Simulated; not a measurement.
# Sr2O6NH3, r2SCAN: a self-consistent calculation at fixed positions

Program: an electronic-structure code (development build), plane waves with its own PAW datasets. The cell is strained, with displaced atoms. It was generated, and needn't be a real material.

## Input

Lengths are in Å, energies in eV and positions fractional. Keys for the starting density, mixing and convergence are left out.

```yaml
crystal:
  lattice:
    - [3.299704, 5.598033, -0.034036]
    - [-3.400174, 5.656039, -0.077929]
    - [0.023652, -0.034834, 3.54686]
  atoms:
    - { symbol: Sr, position: [0.658872, 0.668923, 0.991731] }
    - { symbol: Sr, position: [0.343283, 0.346279, 0.980784] }
    - { symbol: O, position: [0.988392, 0.199593, 0.980448] }
    - { symbol: O, position: [0.176295, 0.819171, 0.987909] }
    - { symbol: O, position: [0.819532, 0.992898, 0.99993] }
    - { symbol: "N", position: [0.998386, 0.002846, 0.019103] }
    - { symbol: O, position: [0.468881, 0.983394, 0.479082] }
    - { symbol: O, position: [0.0052, 0.523049, 0.500666] }
    - { symbol: O, position: [0.545077, 0.451396, 0.517661] }
    - { symbol: H, position: [0.298106, 0.014693, 0.505515] }
    - { symbol: H, position: [0.972982, 0.702628, 0.466882] }
    - { symbol: H, position: [0.693439, 0.297966, 0.47322] }
kpoints:
  mp_grid: { grid: [3, 3, 5], shift: [0.0, 0.0, 0.0] }
magnetization:
  spin_polarized: false
scf:
  occupations: { method: fermi_dirac, width: 0.1327 }
  lower_state_search: "off"
hamiltonian:
  pseudopotentials: { kind: paw }
  xc: r2scan
basis:
  ecutwfc: 500
```

## Result

- Free energy: -10957.8551 eV per cell, -913.1546 eV per atom (its zero depends on the PAW datasets)
- Energy extrapolated to zero smearing: -10957.8551 eV per cell
- Valence electrons: 64
- k-points at the start of the run: 23
- Spin: not polarised

Electrons near each atom are the smooth valence density's integral over a sphere (radii in Å: Sr 1.40, O 0.95, N 1.02, H 0.66). The spheres may overlap, only waves up to 11 Å⁻¹ are summed, and the values aren't ionic charges.

| Atom | Electrons |
|---|---|
| Sr 1 | 8.06 |
| Sr 2 | 8.06 |
| O 3 | 5.95 |
| O 4 | 6.10 |
| O 5 | 6.15 |
| N 6 | 7.02 |
| O 7 | 5.79 |
| O 8 | 5.72 |
| O 9 | 5.84 |
| H 10 | 0.92 |
| H 11 | 0.78 |
| H 12 | 0.93 |

Long-wave Fourier components of the smooth valence density, as its integral over the cell times exp(-iG·r), in electrons:

| h k l | d, Å | Re | Im |
|---|---|---|---|
| 0 1 0 | 5.800 | 0.49 | -0.05 |
| 1 0 0 | 5.712 | 0.95 | 0.98 |
| 1 1 0 | 5.626 | 2.16 | -0.10 |
| 0 0 1 | 3.546 | 12.2 | 1.23 |
| 1 -1 0 | 3.349 | 7.63 | 0.35 |
| 1 2 0 | 3.297 | 7.91 | -1.94 |
| 2 1 0 | 3.248 | 8.17 | 0.44 |
| 0 1 -1 | 3.055 | 9.25 | 2.03 |
| 1 1 -1 | 3.027 | 11.0 | -0.15 |
| 1 0 1 | 3.014 | 10.6 | 0.12 |
| 1 0 -1 | 3.011 | 9.89 | 0.23 |
| 0 1 1 | 2.997 | 10.6 | -0.97 |
| 1 1 1 | 2.974 | 11.1 | 1.65 |
| 0 2 0 | 2.900 | 8.81 | 3.54 |

This state isn't known to be the ground state.
